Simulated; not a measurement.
# CaPb3, HSE06 with spin-orbit coupling: a self-consistent calculation at fixed positions

Program: an electronic-structure code (development build), plane waves with its own PAW datasets. The cell is strained, with displaced atoms. It was generated, and needn't be a real material.

## Input

Lengths are in Å, energies in eV and positions fractional. Keys for the starting density, mixing and convergence are left out.

```yaml
crystal:
  lattice:
    - [4.918398, 0.025618, 0.009079]
    - [0.025618, 4.890556, 0.018878]
    - [0.009079, 0.018878, 4.929584]
  atoms:
    - { symbol: Ca, position: [0.991461, 0.970047, 0.006561] }
    - { symbol: Pb, position: [0.006156, 0.518193, 0.444616] }
    - { symbol: Pb, position: [0.512748, 0.028552, 0.479243] }
    - { symbol: Pb, position: [0.552499, 0.471034, 0.991723] }
kpoints:
  mp_grid: { grid: [2, 2, 2], shift: [0, 0, 0] }
magnetization:
  noncollinear: true
  spin_orbit: true
scf:
  occupations: { method: fermi_dirac }
hamiltonian:
  pseudopotentials: { kind: paw_fr }
  xc: hse06
basis:
  ecutwfc: 420
```

## Result

The hybrid ran on the mesh above. Its free energy and density were then corrected to a 4×4×4 mesh, by adding the change that a PBE run showed between the two meshes.

- Free energy: -37580.9949 eV per cell, -9395.2487 eV per atom (its zero depends on the PAW datasets)
- Valence electrons: 52
- k-points at the start of the run: 8
- Spin: spinor wavefunctions, with every site's spin moment under 0.01 μB

Electrons near each atom are the smooth valence density's integral over a sphere (radii in Å: Ca 1.40, Pb 1.40). The spheres may overlap, only waves up to 11 Å⁻¹ are summed, and the values aren't ionic charges.

| Atom | Electrons |
|---|---|
| Ca 1 | 8.38 |
| Pb 2 | 12.08 |
| Pb 3 | 12.06 |
| Pb 4 | 12.08 |

Long-wave Fourier components of the smooth valence density, as its integral over the cell times exp(-iG·r), in electrons:

| h k l | d, Å | Re | Im |
|---|---|---|---|
| 0 0 1 | 4.929 | -2.50 | -4.87 |
| 1 0 0 | 4.918 | -2.62 | 4.38 |
| 0 1 0 | 4.890 | -3.27 | -1.22 |
| 1 0 1 | 3.488 | -1.77 | 0.25 |
| 1 1 0 | 3.486 | -2.38 | 3.78 |
| 0 1 1 | 3.485 | -2.53 | 1.31 |
| 1 0 -1 | 3.475 | -1.45 | 5.31 |
| 0 1 -1 | 3.458 | -3.07 | -0.90 |
| 1 -1 0 | 3.450 | -3.54 | -6.49 |
| 1 1 1 | 2.857 | 26.3 | 0.85 |
| 1 1 -1 | 2.836 | 24.6 | -5.97 |
| 1 -1 -1 | 2.830 | 25.0 | -6.35 |
| 1 -1 1 | 2.823 | 24.6 | 0.45 |
| 0 0 2 | 2.465 | 20.7 | 5.47 |

This state isn't known to be the ground state.
